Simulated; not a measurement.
# Cl6Co2, HSE06: a self-consistent calculation at fixed positions

Program: an electronic-structure code (development build), plane waves with its own PAW datasets. The cell is a known structure type with other elements put in, at an estimated volume. It was generated, and needn't be a real material.

## Input

Lengths are in Å, energies in eV and positions fractional. Keys for the starting density, mixing and convergence are left out.

```yaml
crystal:
  lattice:
    - [6.009484, 0.0, 0.0]
    - [-3.004742, 5.20437, 0.0]
    - [0.0, 0.0, 5.546386]
  atoms:
    - { symbol: Cl, position: [0.31, 0.0, 0.25] }
    - { symbol: Cl, position: [0.31, 0.31, 0.75] }
    - { symbol: Cl, position: [0.0, 0.31, 0.25] }
    - { symbol: Cl, position: [0.69, 0.0, 0.75] }
    - { symbol: Cl, position: [0.69, 0.69, 0.25] }
    - { symbol: Cl, position: [0.0, 0.69, 0.75] }
    - { symbol: Co, position: [0.0, 0.0, 0.0] }
    - { symbol: Co, position: [0.0, 0.0, 0.5] }
kpoints:
  mp_grid: { grid: [2, 2, 2], shift: [0, 0, 0] }
magnetization:
  spin_polarized: false
scf:
  occupations: { method: methfessel_paxton, width: 0.036 }
hamiltonian:
  pseudopotentials: { kind: paw }
  xc: hse06
basis:
  ecutwfc: 420
```

## Result

The hybrid ran on the mesh above. Its free energy and density were then corrected to a 4×4×3 mesh, by adding the change that a PBE run showed between the two meshes.

- Free energy: -16734.4307 eV per cell, -2091.8038 eV per atom (its zero depends on the PAW datasets)
- Valence electrons: 76
- k-points at the start of the run: 4
- Spin: not polarised

Electrons near each atom are the smooth valence density's integral over a sphere (radii in Å: Cl 1.28, Co 1.39). The spheres may overlap, only waves up to 11 Å⁻¹ are summed, and the values aren't ionic charges.

| Atom | Electrons |
|---|---|
| Cl 1 | 6.19 |
| Cl 2 | 6.19 |
| Cl 3 | 6.19 |
| Cl 4 | 6.19 |
| Cl 5 | 6.19 |
| Cl 6 | 6.19 |
| Co 7 | 16.68 |
| Co 8 | 16.68 |

Long-wave Fourier components of the smooth valence density, as its integral over the cell times exp(-iG·r), in electrons:

| h k l | d, Å | Re | Im |
|---|---|---|---|
| 0 1 0 | 5.204 | 32.9 | 0.00 |
| 1 0 0 | 5.204 | 32.9 | 0.00 |
| 1 -1 0 | 5.204 | 32.9 | 0.00 |
| 1 1 0 | 3.005 | 14.8 | 0.00 |
| 1 -2 0 | 3.005 | 14.8 | 0.00 |
| 2 -1 0 | 3.005 | 14.8 | 0.00 |
| 0 0 2 | 2.773 | 5.18 | 0.00 |
| 1 1 1 | 2.642 | -14.3 | 0.00 |
| 1 1 -1 | 2.642 | 14.3 | 0.00 |
| 1 -2 1 | 2.642 | -14.3 | 0.00 |
| 1 -2 -1 | 2.642 | 14.3 | 0.00 |
| 2 -1 1 | 2.642 | 14.3 | 0.00 |
| 2 -1 -1 | 2.642 | -14.3 | 0.00 |
| 0 2 0 | 2.602 | 20.1 | 0.00 |

This state isn't known to be the ground state.
